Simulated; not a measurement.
# Cs2Mn2P2F2, PBE +U: a self-consistent calculation at fixed positions

Program: an electronic-structure code (development build), plane waves with its own PAW datasets. The cell is a known structure type with other elements put in, then strained and with its atoms displaced. It was generated, and needn't be a real material.

## Input

Lengths are in Å, energies in eV and positions fractional. Keys for the starting density, mixing and convergence are left out.

```yaml
crystal:
  lattice:
    - [4.53558, 0.023119, 0.016255]
    - [0.023119, 4.457098, -0.050485]
    - [0.036965, -0.114806, 10.151916]
  atoms:
    - { symbol: Cs, position: [0.260754, 0.197052, 0.344993] }
    - { symbol: Cs, position: [0.772487, 0.777274, 0.679095] }
    - { symbol: Mn, position: [0.221593, 0.724578, 0.978972] }
    - { symbol: Mn, position: [0.775978, 0.22969, 0.017413] }
    - { symbol: P, position: [0.739258, 0.795023, 0.177559] }
    - { symbol: P, position: [0.30287, 0.174461, 0.85679] }
    - { symbol: F, position: [0.238813, 0.786863, 0.490105] }
    - { symbol: F, position: [0.735362, 0.285638, 0.507571] }
kpoints:
  mp_grid: { grid: [4, 4, 2], shift: [0.5, 0.5, 0.5] }
magnetization:
  spin_polarized: true
scf:
  occupations: { method: fermi_dirac }
hamiltonian:
  pseudopotentials: { kind: paw }
  xc: pbe
  hubbard: { projectors: atomic, sites: [{ species: Mn, l: d, u_eff: 3.47 }] }
basis:
  ecutwfc: 420
```

## Result

- Free energy: -22265.2219 eV per cell, -2783.1527 eV per atom (its zero depends on the PAW datasets)
- Energy extrapolated to zero smearing: -22265.1663 eV per cell
- Valence electrons: 72
- k-points at the start of the run: 16
- Spin: collinear
- Total spin moment of the cell: about 8.0 μB

Electrons near each atom are the smooth valence density's integral over a sphere (radii in Å: Cs 1.40, Mn 1.40, P 1.39, F 0.96). The spheres may overlap, only waves up to 11 Å⁻¹ are summed, and the values aren't ionic charges. The spin moments are the program's own, from other spheres that don't overlap.

| Atom | Electrons | Spin moment, μB |
|---|---|---|
| Cs 1 | 6.73 | -0.03 |
| Cs 2 | 6.70 | 0.00 |
| Mn 3 | 13.81 | 4.24 |
| Mn 4 | 13.76 | 4.35 |
| P 5 | 4.08 | -0.52 |
| P 6 | 4.33 | -0.28 |
| F 7 | 6.66 | -0.07 |
| F 8 | 6.64 | -0.07 |

Long-wave Fourier components of the smooth valence density, as its integral over the cell times exp(-iG·r), in electrons:

| h k l | d, Å | Re | Im |
|---|---|---|---|
| 0 0 1 | 10.150 | 11.4 | 0.28 |
| 0 0 2 | 5.075 | 29.2 | 2.35 |
| 1 0 0 | 4.535 | 3.17 | 0.08 |
| 0 1 0 | 4.456 | 4.65 | 0.25 |
| 1 0 1 | 4.152 | 1.81 | 0.57 |
| 1 0 -1 | 4.129 | 4.90 | -0.07 |
| 0 1 -1 | 4.115 | 5.48 | 0.84 |
| 0 1 1 | 4.046 | -6.11 | -0.72 |
| 1 0 2 | 3.394 | 20.2 | -2.66 |
| 0 1 -2 | 3.387 | -5.03 | -2.68 |
| 0 0 3 | 3.383 | 11.9 | 0.20 |
| 1 0 -2 | 3.369 | -13.1 | -0.60 |
| 0 1 2 | 3.311 | 1.39 | -1.33 |
| 1 1 0 | 3.195 | 21.5 | 1.77 |

This state isn't known to be the ground state.
